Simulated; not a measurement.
# P8Cs6, r2SCAN: a self-consistent calculation at fixed positions

Program: an electronic-structure code (development build), plane waves with its own PAW datasets. The cell is a known structure type with other elements put in, then strained and with its atoms displaced. It was generated, and needn't be a real material.

## Input

Lengths are in Å, energies in eV and positions fractional. Keys for the starting density, mixing and convergence are left out.

```yaml
crystal:
  lattice:
    - [-4.300922, 4.605492, 4.91049]
    - [4.187486, -4.499517, 4.69108]
    - [4.539217, 4.737812, -4.804516]
  atoms:
    - { symbol: P, position: [0.207894, 0.18626, 0.186386] }
    - { symbol: P, position: [0.854565, 0.498432, 0.013944] }
    - { symbol: P, position: [0.508666, 0.009465, 0.346718] }
    - { symbol: P, position: [0.00015, 0.816099, 0.47206] }
    - { symbol: P, position: [0.315693, 0.512436, 0.99152] }
    - { symbol: P, position: [0.657932, 0.657481, 0.647644] }
    - { symbol: P, position: [0.000563, 0.325362, 0.483354] }
    - { symbol: P, position: [0.471364, 0.977615, 0.827883] }
    - { symbol: Cs, position: [0.260828, 0.669869, 0.404369] }
    - { symbol: Cs, position: [0.352789, 0.23925, 0.639427] }
    - { symbol: Cs, position: [0.789127, 0.885255, 0.149224] }
    - { symbol: Cs, position: [0.133398, 0.770812, 0.879163] }
    - { symbol: Cs, position: [0.625841, 0.384726, 0.25101] }
    - { symbol: Cs, position: [0.862572, 0.113416, 0.727362] }
kpoints:
  mp_grid: { grid: [3, 3, 3], shift: [0.5, 0.0, 0.0] }
magnetization:
  spin_polarized: false
scf:
  occupations: { method: fermi_dirac }
  lower_state_search: "off"
hamiltonian:
  pseudopotentials: { kind: paw }
  xc: r2scan
basis:
  ecutwfc: 500
```

## Result

- Free energy: -40172.3764 eV per cell, -2869.4555 eV per atom (its zero depends on the PAW datasets)
- Energy extrapolated to zero smearing: -40172.1064 eV per cell
- Valence electrons: 94
- k-points at the start of the run: 14
- Spin: not polarised

Electrons near each atom are the smooth valence density's integral over a sphere (radii in Å: P 1.39, Cs 1.40). The spheres may overlap, only waves up to 11 Å⁻¹ are summed, and the values aren't ionic charges.

| Atom | Electrons |
|---|---|
| P 1 | 4.03 |
| P 2 | 4.06 |
| P 3 | 4.06 |
| P 4 | 4.22 |
| P 5 | 4.04 |
| P 6 | 4.04 |
| P 7 | 4.08 |
| P 8 | 4.12 |
| Cs 9 | 6.80 |
| Cs 10 | 6.77 |
| Cs 11 | 6.77 |
| Cs 12 | 6.78 |
| Cs 13 | 6.78 |
| Cs 14 | 6.76 |

Long-wave Fourier components of the smooth valence density, as its integral over the cell times exp(-iG·r), in electrons:

| h k l | d, Å | Re | Im |
|---|---|---|---|
| 1 0 0 | 6.770 | 1.07 | -2.26 |
| 0 1 -1 | 6.614 | -1.81 | -1.18 |
| 0 0 1 | 6.545 | -3.28 | -0.99 |
| 1 0 -1 | 6.536 | -2.21 | 0.39 |
| 0 1 0 | 6.371 | 2.30 | 1.86 |
| 1 -1 0 | 6.207 | -0.50 | -2.26 |
| 1 1 -1 | 4.799 | -1.50 | 1.70 |
| 1 -1 1 | 4.666 | -1.97 | -2.74 |
| 1 -1 -1 | 4.358 | 1.90 | -0.60 |
| 1 1 -2 | 3.875 | -0.17 | -9.27 |
| 1 0 1 | 3.866 | 3.55 | 5.08 |
| 1 1 0 | 3.865 | 1.91 | 6.94 |
| 2 0 -1 | 3.860 | 0.65 | -4.07 |
| 0 1 -2 | 3.841 | 0.67 | 8.70 |

This state isn't known to be the ground state.
